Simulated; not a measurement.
# Se4In2ZnPb3Sr, r2SCAN: a self-consistent calculation at fixed positions

Program: an electronic-structure code (development build), plane waves with its own PAW datasets. The cell is a stack of two films. It was generated, and needn't be a real material.

## Input

Lengths are in Å, energies in eV and positions fractional. Keys for the starting density, mixing and convergence are left out.

```yaml
crystal:
  lattice:
    - [5.437443, 0.022476, -0.023671]
    - [0.022329, 5.209879, -0.044866]
    - [-0.05078, -0.096877, 11.573885]
  atoms:
    - { symbol: Se, position: [0.008793, 0.553727, 0.068892] }
    - { symbol: Se, position: [0.508032, 0.525526, 0.360699] }
    - { symbol: Se, position: [0.54828, 0.052591, 0.065545] }
    - { symbol: Se, position: [0.027156, 0.071068, 0.360934] }
    - { symbol: In, position: [0.776756, 0.791113, 0.499622] }
    - { symbol: Zn, position: [0.767168, 0.30028, 0.207904] }
    - { symbol: In, position: [0.291233, 0.80218, 0.215582] }
    - { symbol: Pb, position: [0.756168, 0.541437, 0.700648] }
    - { symbol: Pb, position: [0.252708, 0.042255, 0.698303] }
    - { symbol: Pb, position: [0.256563, 0.530781, 0.882181] }
    - { symbol: Sr, position: [0.755183, 0.041538, 0.886845] }
kpoints:
  mp_grid: { grid: [4, 4, 2], shift: [0.5, 0.5, 0.5] }
magnetization:
  spin_polarized: false
scf:
  occupations: { method: fermi_dirac }
  lower_state_search: "off"
hamiltonian:
  pseudopotentials: { kind: paw }
  xc: r2scan
basis:
  ecutwfc: 500
```

## Result

- Free energy: -75782.8619 eV per cell, -6889.3511 eV per atom (its zero depends on the PAW datasets)
- Energy extrapolated to zero smearing: -75782.8116 eV per cell
- Valence electrons: 154
- k-points at the start of the run: 16
- Spin: not polarised

Electrons near each atom are the smooth valence density's integral over a sphere (radii in Å: Se 1.40, In 1.40, Zn 1.40, Pb 1.40, Sr 1.40). The spheres may overlap, only waves up to 11 Å⁻¹ are summed, and the values aren't ionic charges.

| Atom | Electrons |
|---|---|
| Se 1 | 15.18 |
| Se 2 | 15.13 |
| Se 3 | 15.33 |
| Se 4 | 15.08 |
| In 5 | 11.46 |
| Zn 6 | 11.25 |
| In 7 | 11.50 |
| Pb 8 | 12.09 |
| Pb 9 | 11.94 |
| Pb 10 | 12.05 |
| Sr 11 | 8.24 |

Long-wave Fourier components of the smooth valence density, as its integral over the cell times exp(-iG·r), in electrons:

| h k l | d, Å | Re | Im |
|---|---|---|---|
| 0 0 1 | 11.572 | 10.3 | -19.6 |
| 0 0 2 | 5.786 | -10.7 | 2.21 |
| 1 0 0 | 5.437 | 0.60 | 8.66 |
| 0 1 0 | 5.209 | -2.12 | 6.61 |
| 1 0 -1 | 4.938 | -4.63 | -9.06 |
| 1 0 1 | 4.905 | 1.07 | -6.61 |
| 0 1 -1 | 4.780 | -1.60 | -5.83 |
| 0 1 1 | 4.720 | -7.33 | -9.27 |
| 1 0 -2 | 3.979 | -5.62 | 11.9 |
| 1 0 2 | 3.945 | 10.7 | 10.2 |
| 0 1 -2 | 3.904 | 0.88 | 13.3 |
| 0 0 3 | 3.857 | 14.5 | -21.1 |
| 0 1 2 | 3.839 | 5.22 | 4.97 |
| 1 1 0 | 3.777 | 6.98 | -5.79 |

This state isn't known to be the ground state.
